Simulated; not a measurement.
# Pd4MgYb, a composed functional: a self-consistent calculation at fixed positions

Program: an electronic-structure code (development build), plane waves with its own PAW datasets. The cell is a known structure type with other elements put in, then strained and with its atoms displaced. It was generated, and needn't be a real material.

## Input

Lengths are in Å, energies in eV and positions fractional. Keys for the starting density, mixing and convergence are left out.

```yaml
crystal:
  lattice:
    - [-0.008446, 3.585852, 3.657483]
    - [3.490627, -0.004342, 3.65338]
    - [3.490006, 3.581128, -0.003722]
  atoms:
    - { symbol: Pd, position: [0.630395, 0.636324, 0.614313] }
    - { symbol: Pd, position: [0.144393, 0.598644, 0.62637] }
    - { symbol: Pd, position: [0.627341, 0.614649, 0.17351] }
    - { symbol: Pd, position: [0.630126, 0.1283, 0.618135] }
    - { symbol: Mg, position: [0.964026, 0.039775, 0.014171] }
    - { symbol: Yb, position: [0.239343, 0.276047, 0.247073] }
kpoints:
  mp_grid: { grid: [4, 4, 4], shift: [0.0, 0.5, 0.5] }
magnetization:
  spin_polarized: false
scf:
  occupations: { method: fermi_dirac }
  lower_state_search: standard
hamiltonian:
  pseudopotentials: { kind: paw }
  xc: { exchange: r2scan, correlation: pbe }
basis:
  ecutwfc: 500
```

## Result

- Free energy: -43672.7079 eV per cell, -7278.7847 eV per atom (its zero depends on the PAW datasets)
- Energy extrapolated to zero smearing: -43672.6016 eV per cell
- Valence electrons: 106
- k-points at the start of the run: 32
- Spin: not polarised

Electrons near each atom are the smooth valence density's integral over a sphere (radii in Å: Pd 1.40, Mg 1.40, Yb 1.40). The spheres may overlap, only waves up to 11 Å⁻¹ are summed, and the values aren't ionic charges.

| Atom | Electrons |
|---|---|
| Pd 1 | 17.88 |
| Pd 2 | 17.84 |
| Pd 3 | 17.95 |
| Pd 4 | 17.84 |
| Mg 5 | 9.06 |
| Yb 6 | 22.26 |

Long-wave Fourier components of the smooth valence density, as its integral over the cell times exp(-iG·r), in electrons:

| h k l | d, Å | Re | Im |
|---|---|---|---|
| 1 0 0 | 4.138 | -11.4 | 2.41 |
| 0 1 0 | 4.131 | -17.1 | -2.86 |
| 0 0 1 | 4.130 | -16.2 | -3.42 |
| 1 1 1 | 4.124 | -12.1 | 0.35 |
| 1 1 0 | 3.657 | -11.1 | 1.65 |
| 1 0 1 | 3.586 | -3.99 | -1.27 |
| 0 1 1 | 3.494 | -5.75 | -0.16 |
| 2 1 1 | 2.561 | 21.0 | -0.94 |
| 0 1 -1 | 2.560 | 21.5 | -6.38 |
| 1 0 -1 | 2.529 | 21.2 | -0.74 |
| 1 2 1 | 2.524 | 19.9 | -4.33 |
| 1 -1 0 | 2.506 | 20.2 | 8.84 |
| 1 1 2 | 2.499 | 22.3 | 3.37 |
| 2 1 0 | 2.194 | 18.8 | 25.6 |

This state isn't known to be the ground state.
